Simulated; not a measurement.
# SiAg2F4, r2SCAN: a self-consistent calculation at fixed positions

Program: an electronic-structure code (development build), plane waves with its own PAW datasets. The cell is a known structure type with other elements put in, then strained and with its atoms displaced. It was generated, and needn't be a real material.

## Input

Lengths are in Å, energies in eV and positions fractional. Keys for the starting density, mixing and convergence are left out.

```yaml
crystal:
  lattice:
    - [4.750991, -0.050441, -0.031424]
    - [-0.050441, 4.840219, -0.043955]
    - [-0.031424, -0.043955, 4.689535]
  atoms:
    - { symbol: Si, position: [0.972745, 0.054525, 0.012461] }
    - { symbol: Ag, position: [0.964135, 0.483417, 0.509776] }
    - { symbol: Ag, position: [0.518607, 0.996642, 0.458548] }
    - { symbol: F, position: [0.310537, 0.276599, 0.240962] }
    - { symbol: F, position: [0.25631, 0.744405, 0.819456] }
    - { symbol: F, position: [0.721861, 0.753957, 0.146293] }
    - { symbol: F, position: [0.789882, 0.26003, 0.704435] }
kpoints:
  mp_grid: { grid: [4, 4, 4], shift: [0.5, 0.5, 0.5] }
magnetization:
  spin_polarized: false
scf:
  occupations: { method: fermi_dirac }
  lower_state_search: "off"
hamiltonian:
  pseudopotentials: { kind: paw }
  xc: r2scan
basis:
  ecutwfc: 500
```

## Result

- Free energy: -19079.2537 eV per cell, -2725.6077 eV per atom (its zero depends on the PAW datasets)
- Energy extrapolated to zero smearing: -19079.2537 eV per cell
- Valence electrons: 70
- k-points at the start of the run: 32
- Spin: not polarised

Electrons near each atom are the smooth valence density's integral over a sphere (radii in Å: Si 1.40, Ag 1.40, F 0.96). The spheres may overlap, only waves up to 11 Å⁻¹ are summed, and the values aren't ionic charges.

| Atom | Electrons |
|---|---|
| Si 1 | 3.01 |
| Ag 2 | 18.96 |
| Ag 3 | 18.22 |
| F 4 | 6.74 |
| F 5 | 6.65 |
| F 6 | 6.71 |
| F 7 | 7.06 |

Long-wave Fourier components of the smooth valence density, as its integral over the cell times exp(-iG·r), in electrons:

| h k l | d, Å | Re | Im |
|---|---|---|---|
| 0 1 0 | 4.839 | 0.52 | -1.92 |
| 1 0 0 | 4.750 | -0.49 | 5.82 |
| 0 0 1 | 4.689 | -23.7 | -2.90 |
| 1 -1 0 | 3.426 | -26.3 | 2.36 |
| 0 1 -1 | 3.399 | 2.34 | 12.2 |
| 1 0 -1 | 3.360 | 0.35 | -13.5 |
| 1 1 0 | 3.354 | -24.6 | -3.03 |
| 0 1 1 | 3.336 | 0.55 | 3.81 |
| 1 0 1 | 3.314 | -0.90 | 2.96 |
| 1 -1 1 | 2.771 | 25.6 | -15.9 |
| 1 -1 -1 | 2.762 | 27.3 | 17.2 |
| 1 1 -1 | 2.758 | 16.8 | -17.5 |
| 1 1 1 | 2.699 | 24.5 | 22.7 |
| 0 2 0 | 2.419 | 2.52 | 4.42 |

This state isn't known to be the ground state.
